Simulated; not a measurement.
# Mg2Na2Sb2, r2SCAN: a self-consistent calculation at fixed positions

Program: an electronic-structure code (development build), plane waves with its own PAW datasets. The cell matches entry 9008323 of the Crystallography Open Database, at 1.031 times its volume per atom.

## Input

Lengths are in Å, energies in eV and positions fractional. Keys for the starting density, mixing and convergence are left out.

```yaml
crystal:
  lattice:
    - [4.700473, 0.0, 0.0]
    - [0.0, 4.700473, 0.0]
    - [0.0, 0.0, 7.717948]
  atoms:
    - { symbol: Mg, position: [0.0, 0.0, 0.0] }
    - { symbol: Mg, position: [0.5, 0.5, 0.0] }
    - { symbol: Na, position: [0.5, 0.0, 0.63839] }
    - { symbol: Na, position: [0.0, 0.5, 0.36161] }
    - { symbol: Sb, position: [0.5, 0.0, 0.22429] }
    - { symbol: Sb, position: [0.0, 0.5, 0.77571] }
kpoints:
  mp_grid: { grid: [4, 4, 3], shift: [0.0, 0.0, 0.5] }
magnetization:
  spin_polarized: false
scf:
  occupations: { method: fermi_dirac }
  lower_state_search: "off"
hamiltonian:
  pseudopotentials: { kind: paw }
  xc: r2scan
basis:
  ecutwfc: 500
```

## Result

- Free energy: -19832.1784 eV per cell, -3305.3631 eV per atom (its zero depends on the PAW datasets)
- Energy extrapolated to zero smearing: -19832.1783 eV per cell
- Valence electrons: 68
- k-points at the start of the run: 12
- Spin: not polarised

Electrons near each atom are the smooth valence density's integral over a sphere (radii in Å: Mg 1.40, Na 1.40, Sb 1.40). The spheres may overlap, only waves up to 11 Å⁻¹ are summed, and the values aren't ionic charges.

| Atom | Electrons |
|---|---|
| Mg 1 | 8.85 |
| Mg 2 | 8.85 |
| Na 3 | 8.17 |
| Na 4 | 8.17 |
| Sb 5 | 13.22 |
| Sb 6 | 13.22 |

Long-wave Fourier components of the smooth valence density, as its integral over the cell times exp(-iG·r), in electrons:

| h k l | d, Å | Re | Im |
|---|---|---|---|
| 0 0 1 | 7.718 | 12.1 | 0.00 |
| 0 1 1 | 4.014 | 0.00 | -10.6 |
| 0 1 -1 | 4.014 | 0.00 | 10.6 |
| 1 0 1 | 4.014 | 0.00 | 10.6 |
| 1 0 -1 | 4.014 | 0.00 | -10.6 |
| 0 0 2 | 3.859 | -7.22 | 0.00 |
| 1 1 0 | 3.324 | -18.4 | 0.00 |
| 1 -1 0 | 3.324 | -18.4 | 0.00 |
| 1 1 1 | 3.053 | 19.9 | 0.00 |
| 1 1 -1 | 3.053 | 19.9 | 0.00 |
| 1 -1 1 | 3.053 | 19.9 | 0.00 |
| 1 -1 -1 | 3.053 | 19.9 | 0.00 |
| 0 1 2 | 2.983 | 0.00 | -18.7 |
| 0 1 -2 | 2.983 | 0.00 | 18.7 |

This state isn't known to be the ground state.
